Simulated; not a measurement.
# Ir6C6Ca3, r2SCAN: a self-consistent calculation at fixed positions

Program: an electronic-structure code (development build), plane waves with its own PAW datasets. The cell is a known structure type with other elements put in, at an estimated volume. It was generated, and needn't be a real material.

## Input

Lengths are in Å, energies in eV and positions fractional. Keys for the starting density, mixing and convergence are left out.

```yaml
crystal:
  lattice:
    - [6.068459, 0.0, 0.0]
    - [-3.03423, 5.255442, 0.0]
    - [0.0, 0.0, 6.454968]
  atoms:
    - { symbol: Ir, position: [0.135, 0.0, 0.1667] }
    - { symbol: Ir, position: [0.0, 0.135, 0.83337] }
    - { symbol: Ir, position: [0.865, 0.865, 0.50003] }
    - { symbol: Ir, position: [0.5198, 0.0, 0.6667] }
    - { symbol: Ir, position: [0.0, 0.5198, 0.33337] }
    - { symbol: Ir, position: [0.4802, 0.4802, 3.0e-05] }
    - { symbol: C, position: [0.2279, 0.8875, 0.4581] }
    - { symbol: C, position: [0.1125, 0.3404, 0.12477] }
    - { symbol: C, position: [0.6596, 0.7721, 0.79143] }
    - { symbol: C, position: [0.8875, 0.2279, 0.5419] }
    - { symbol: C, position: [0.3404, 0.1125, 0.87523] }
    - { symbol: C, position: [0.7721, 0.6596, 0.20857] }
    - { symbol: Ca, position: [0.6034, 0.0, 0.1667] }
    - { symbol: Ca, position: [0.0, 0.6034, 0.83337] }
    - { symbol: Ca, position: [0.3966, 0.3966, 0.50003] }
kpoints:
  mp_grid: { grid: [4, 4, 3], shift: [0.0, 0.0, 0.5] }
magnetization:
  spin_polarized: false
scf:
  occupations: { method: fermi_dirac, width: 0.0193 }
  lower_state_search: "off"
hamiltonian:
  pseudopotentials: { kind: paw }
  xc: r2scan
basis:
  ecutwfc: 500
```

## Result

- Free energy: -78667.0315 eV per cell, -5244.4688 eV per atom (its zero depends on the PAW datasets)
- Energy extrapolated to zero smearing: -78667.0277 eV per cell
- Valence electrons: 156
- k-points at the start of the run: 10
- Spin: not polarised

Electrons near each atom are the smooth valence density's integral over a sphere (radii in Å: Ir 1.40, C 1.06, Ca 1.40). The spheres may overlap, only waves up to 11 Å⁻¹ are summed, and the values aren't ionic charges.

| Atom | Electrons |
|---|---|
| Ir 1 | 16.47 |
| Ir 2 | 16.47 |
| Ir 3 | 16.47 |
| Ir 4 | 16.39 |
| Ir 5 | 16.39 |
| Ir 6 | 16.39 |
| C 7 | 3.84 |
| C 8 | 3.84 |
| C 9 | 3.84 |
| C 10 | 3.84 |
| C 11 | 3.84 |
| C 12 | 3.84 |
| Ca 13 | 8.57 |
| Ca 14 | 8.57 |
| Ca 15 | 8.57 |

Long-wave Fourier components of the smooth valence density, as its integral over the cell times exp(-iG·r), in electrons:

| h k l | d, Å | Re | Im |
|---|---|---|---|
| 0 1 0 | 5.255 | 16.6 | 0.00 |
| 1 0 0 | 5.255 | 16.6 | 0.00 |
| 1 -1 0 | 5.255 | 16.6 | 0.00 |
| 0 1 1 | 4.075 | -0.23 | 0.39 |
| 0 1 -1 | 4.075 | -12.7 | -22.0 |
| 1 0 1 | 4.075 | -12.7 | -22.0 |
| 1 0 -1 | 4.075 | -0.23 | 0.40 |
| 1 -1 1 | 4.075 | 0.46 | 0.00 |
| 1 -1 -1 | 4.075 | 25.4 | 0.00 |
| 1 1 0 | 3.034 | -10.9 | 5.56 |
| 1 -2 0 | 3.034 | -10.9 | 5.56 |
| 2 -1 0 | 3.034 | -10.9 | -5.56 |
| 0 1 2 | 2.750 | -12.8 | -22.2 |
| 0 1 -2 | 2.750 | -12.9 | 22.3 |

This state isn't known to be the ground state.
